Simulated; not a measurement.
# CsSi, r2SCAN: a self-consistent calculation at fixed positions

Program: an electronic-structure code (development build), plane waves with its own PAW datasets. The system is an isolated atom, molecule or cluster in a periodic box.

## Input

Lengths are in Å, energies in eV and positions fractional. Keys for the starting density, mixing and convergence are left out.

```yaml
crystal:
  lattice:
    - [8.745252, 0.0, 0.0]
    - [0.0, 8.773683, 0.0]
    - [0.0, 0.0, 12.346299]
  atoms:
    - { symbol: Cs, position: [0.46755945, 0.461811373, 0.652076372], spin: 0.21 }
    - { symbol: Si, position: [0.53244055, 0.538188627, 0.347923628] }
kpoints:
  mp_grid: { grid: [1, 1, 1], shift: [0.0, 0.0, 0.0] }
magnetization:
  spin_polarized: true
scf:
  occupations: { method: fermi_dirac, width: 0.0985 }
  lower_state_search: "off"
hamiltonian:
  pseudopotentials: { kind: paw }
  xc: r2scan
basis:
  ecutwfc: 500
```

## Result

- Free energy: -6321.3816 eV per cell, -3160.6908 eV per atom (its zero depends on the PAW datasets)
- Valence electrons: 13
- Spin: collinear
- Total spin moment of the cell: about -3.0 μB

Electrons near each atom are the smooth valence density's integral over a sphere (radii in Å: Cs 1.40, Si 1.40). The spheres may overlap, only waves up to 11 Å⁻¹ are summed, and the values aren't ionic charges. The spin moments are the program's own, from other spheres that don't overlap.

| Atom | Electrons | Spin moment, μB |
|---|---|---|
| Cs 1 | 6.66 | -0.06 |
| Si 2 | 2.69 | -1.83 |

Long-wave Fourier components of the smooth valence density, as its integral over the cell times exp(-iG·r), in electrons:

| h k l | d, Å | Re | Im |
|---|---|---|---|
| 0 0 1 | 12.346 | -7.07 | 2.89 |
| 0 1 0 | 8.774 | -10.9 | -0.83 |
| 1 0 0 | 8.745 | -11.0 | -0.71 |
| 0 1 1 | 7.152 | 7.90 | -2.29 |
| 0 1 -1 | 7.152 | 3.92 | 3.17 |
| 1 0 1 | 7.136 | 7.64 | -2.38 |
| 1 0 -1 | 7.136 | 4.26 | 3.12 |
| 1 1 0 | 6.194 | 8.77 | 1.45 |
| 1 -1 0 | 6.194 | 9.69 | -0.12 |
| 0 0 2 | 6.173 | -3.04 | -3.02 |
| 1 1 1 | 5.536 | -7.89 | 1.65 |
| 1 1 -1 | 5.536 | -1.62 | -3.19 |
| 1 -1 1 | 5.536 | -4.99 | 2.77 |
| 1 -1 -1 | 5.536 | -5.51 | -2.64 |

This state isn't known to be the ground state.
